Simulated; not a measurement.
# Si2SmV2, r2SCAN +U: a self-consistent calculation at fixed positions

Program: an electronic-structure code (development build), plane waves with its own PAW datasets. The cell is a known structure type with other elements put in, at an estimated volume. It was generated, and needn't be a real material.

## Input

Lengths are in Å, energies in eV and positions fractional. Keys for the starting density, mixing and convergence are left out.

```yaml
crystal:
  lattice:
    - [0.0, 3.95330986, 0.0]
    - [3.95330986, 0.0, 0.0]
    - [1.97665543, 1.97665543, -5.38476556]
  atoms:
    - { symbol: Si, position: [0.3861, 0.3861, 0.2278] }
    - { symbol: Si, position: [0.6139, 0.6139, 0.7722] }
    - { symbol: Sm, position: [0.0, 0.0, 0.0] }
    - { symbol: V, position: [0.75, 0.25, 0.5] }
    - { symbol: V, position: [0.25, 0.75, 0.5] }
kpoints:
  mp_grid: { grid: [5, 5, 4], shift: [0.5, 0.5, 0.0] }
magnetization:
  spin_polarized: true
scf:
  occupations: { method: fermi_dirac, width: 0.0122 }
hamiltonian:
  pseudopotentials: { kind: paw }
  xc: r2scan
  hubbard:
    projectors: all-electron-ortho-atomic
    sites:
      - { species: Sm, l: f, u_eff: 4.35 }
      - { species: V, l: d, u_eff: 3.22 }
basis:
  ecutwfc: 500
```

## Result

- Free energy: -15366.8912 eV per cell, -3073.3782 eV per atom (its zero depends on the PAW datasets)
- Energy extrapolated to zero smearing: -15366.8911 eV per cell
- Valence electrons: 50
- k-points at the start of the run: 51 (the crystal's symmetry wasn't imposed)
- Spin: collinear
- Total spin moment of the cell: about 5.2 μB

Electrons near each atom are the smooth valence density's integral over a sphere (radii in Å: Si 1.40, Sm 1.40, V 1.40). The spheres may overlap, only waves up to 11 Å⁻¹ are summed, and the values aren't ionic charges. The spin moments are the program's own, from other spheres that don't overlap.

| Atom | Electrons | Spin moment, μB |
|---|---|---|
| Si 1 | 3.80 | -0.03 |
| Si 2 | 3.79 | -0.03 |
| Sm 3 | 13.68 | 5.14 |
| V 4 | 12.39 | 2.21 |
| V 5 | 12.39 | -2.25 |

Long-wave Fourier components of the smooth valence density, as its integral over the cell times exp(-iG·r), in electrons:

| h k l | d, Å | Re | Im |
|---|---|---|---|
| 0 0 1 | 5.385 | -8.73 | 0.01 |
| 0 1 1 | 3.711 | 7.60 | -0.02 |
| 1 0 1 | 3.711 | 7.60 | -0.02 |
| 0 1 0 | 3.711 | 7.61 | 0.03 |
| 1 0 0 | 3.711 | 7.61 | 0.01 |
| 1 -1 0 | 2.795 | -6.15 | -0.01 |
| 1 1 1 | 2.795 | -6.17 | 0.00 |
| 0 0 2 | 2.692 | 21.3 | 0.00 |
| 0 1 2 | 2.658 | 8.35 | 0.02 |
| 1 0 2 | 2.658 | 8.34 | 0.03 |
| 0 1 -1 | 2.658 | 8.33 | -0.02 |
| 1 0 -1 | 2.658 | 8.34 | -0.04 |
| 1 1 2 | 2.481 | 21.3 | -0.01 |
| 1 -1 1 | 2.481 | 21.3 | -0.01 |

This state isn't known to be the ground state. An open f shell has many self-consistent states, and a run often ends in a higher one.
